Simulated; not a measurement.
# Tm2Cd2Cs2Se6, PBE: a self-consistent calculation at fixed positions

Program: an electronic-structure code (development build), plane waves with its own PAW datasets. The cell is a known structure type with other elements put in, then strained and with its atoms displaced. It was generated, and needn't be a real material.

## Input

Lengths are in Å, energies in eV and positions fractional. Keys for the starting density, mixing and convergence are left out.

```yaml
crystal:
  lattice:
    - [4.430696, -0.024604, -0.007955]
    - [2.259523, -8.02229, -0.008931]
    - [0.02071, -0.007181, -11.532981]
  atoms:
    - { symbol: Tm, position: [0.077115, 0.99638, 0.009231] }
    - { symbol: Tm, position: [0.003333, 0.003434, 0.50073] }
    - { symbol: Cd, position: [0.431493, 0.04953, 0.768007] }
    - { symbol: Cd, position: [0.535723, 0.907346, 0.266249] }
    - { symbol: Cs, position: [0.788713, 0.513759, 0.757369] }
    - { symbol: Cs, position: [0.204167, 0.477285, 0.263428] }
    - { symbol: Se, position: [0.967525, 0.898493, 0.759251] }
    - { symbol: Se, position: [0.913495, 0.1935, 0.267587] }
    - { symbol: Se, position: [0.358662, 0.264266, 0.915395] }
    - { symbol: Se, position: [0.649099, 0.72632, 0.477656] }
    - { symbol: Se, position: [0.701419, 0.738951, 0.069678] }
    - { symbol: Se, position: [0.360279, 0.279204, 0.564577] }
kpoints:
  mp_grid: { grid: [4, 3, 2], shift: [0.5, 0.0, 0.0] }
magnetization:
  spin_polarized: false
scf:
  occupations: { method: fermi_dirac }
  lower_state_search: "off"
hamiltonian:
  pseudopotentials: { kind: paw }
  xc: pbe
basis:
  ecutwfc: 420
```

## Result

- Free energy: -86499.2710 eV per cell, -7208.2726 eV per atom (its zero depends on the PAW datasets)
- Energy extrapolated to zero smearing: -86498.7742 eV per cell
- Valence electrons: 200
- k-points at the start of the run: 12
- Spin: not polarised

Electrons near each atom are the smooth valence density's integral over a sphere (radii in Å: Tm 1.40, Cd 1.40, Cs 1.40, Se 1.40). The spheres may overlap, only waves up to 11 Å⁻¹ are summed, and the values aren't ionic charges.

| Atom | Electrons |
|---|---|
| Tm 1 | 20.66 |
| Tm 2 | 20.66 |
| Cd 3 | 18.94 |
| Cd 4 | 18.59 |
| Cs 5 | 6.70 |
| Cs 6 | 6.71 |
| Se 7 | 15.15 |
| Se 8 | 14.91 |
| Se 9 | 15.03 |
| Se 10 | 14.88 |
| Se 11 | 14.95 |
| Se 12 | 14.84 |

Long-wave Fourier components of the smooth valence density, as its integral over the cell times exp(-iG·r), in electrons:

| h k l | d, Å | Re | Im |
|---|---|---|---|
| 0 0 1 | 11.533 | -3.17 | 4.12 |
| 0 1 0 | 8.010 | 71.1 | -0.98 |
| 0 1 1 | 6.582 | 16.2 | 7.59 |
| 0 1 -1 | 6.575 | -9.54 | -5.68 |
| 0 0 2 | 5.766 | 4.64 | 6.58 |
| 0 1 2 | 4.683 | 9.60 | 12.3 |
| 0 1 -2 | 4.677 | -10.7 | 0.76 |
| 1 1 0 | 4.282 | -20.2 | -9.93 |
| 1 0 0 | 4.258 | 2.74 | 0.17 |
| 1 1 1 | 4.019 | -29.3 | -6.92 |
| 1 1 -1 | 4.010 | 19.5 | 1.54 |
| 0 2 0 | 4.005 | 8.60 | 11.0 |
| 1 0 1 | 3.999 | 21.8 | -10.7 |
| 1 0 -1 | 3.990 | -18.1 | -4.81 |

This state isn't known to be the ground state.
